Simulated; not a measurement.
# Rb2Te2In2, r2SCAN: a self-consistent calculation at fixed positions

Program: an electronic-structure code (development build), plane waves with its own PAW datasets. The cell is a known structure type with other elements put in, at an estimated volume. It was generated, and needn't be a real material.

## Input

Lengths are in Å, energies in eV and positions fractional. Keys for the starting density, mixing and convergence are left out.

```yaml
crystal:
  lattice:
    - [4.793002, 0.0, 0.0]
    - [-2.396501, 4.150863, 0.0]
    - [0.0, 0.0, 10.624151]
  atoms:
    - { symbol: Rb, position: [0.0, 0.0, 0.0] }
    - { symbol: Rb, position: [0.0, 0.0, 0.5] }
    - { symbol: Te, position: [0.3333, 0.6667, 0.75] }
    - { symbol: Te, position: [0.6666, 0.3333, 0.25] }
    - { symbol: In, position: [0.3333, 0.6667, 0.25] }
    - { symbol: In, position: [0.6666, 0.3333, 0.75] }
kpoints:
  mp_grid: { grid: [4, 4, 2], shift: [0.0, 0.0, 0.5] }
magnetization:
  spin_polarized: false
scf:
  occupations: { method: fermi_dirac }
  lower_state_search: "off"
hamiltonian:
  pseudopotentials: { kind: paw }
  xc: r2scan
basis:
  ecutwfc: 500
```

## Result

- Free energy: -31771.1807 eV per cell, -5295.1968 eV per atom (its zero depends on the PAW datasets)
- Energy extrapolated to zero smearing: -31771.1290 eV per cell
- Valence electrons: 76
- k-points at the start of the run: 7
- Spin: not polarised

Electrons near each atom are the smooth valence density's integral over a sphere (radii in Å: Rb 1.40, Te 1.40, In 1.40). The spheres may overlap, only waves up to 11 Å⁻¹ are summed, and the values aren't ionic charges.

| Atom | Electrons |
|---|---|
| Rb 1 | 7.48 |
| Rb 2 | 7.48 |
| Te 3 | 14.20 |
| Te 4 | 14.20 |
| In 5 | 11.56 |
| In 6 | 11.56 |

Long-wave Fourier components of the smooth valence density, as its integral over the cell times exp(-iG·r), in electrons:

| h k l | d, Å | Re | Im |
|---|---|---|---|
| 0 0 2 | 5.312 | -34.3 | 0.00 |
| 0 1 0 | 4.151 | -9.92 | 0.00 |
| 1 0 0 | 4.151 | -9.94 | -0.01 |
| 1 -1 0 | 4.151 | -9.94 | -0.01 |
| 0 1 1 | 3.866 | -3.84 | 0.00 |
| 0 1 -1 | 3.866 | 3.84 | 0.00 |
| 1 0 1 | 3.866 | 3.84 | 0.00 |
| 1 0 -1 | 3.866 | -3.84 | 0.00 |
| 1 -1 1 | 3.866 | -3.84 | 0.00 |
| 1 -1 -1 | 3.866 | 3.84 | 0.00 |
| 0 1 2 | 3.271 | 27.4 | 0.00 |
| 0 1 -2 | 3.271 | 27.4 | 0.00 |
| 1 0 2 | 3.271 | 27.4 | 0.01 |
| 1 0 -2 | 3.271 | 27.4 | 0.01 |

This state isn't known to be the ground state.
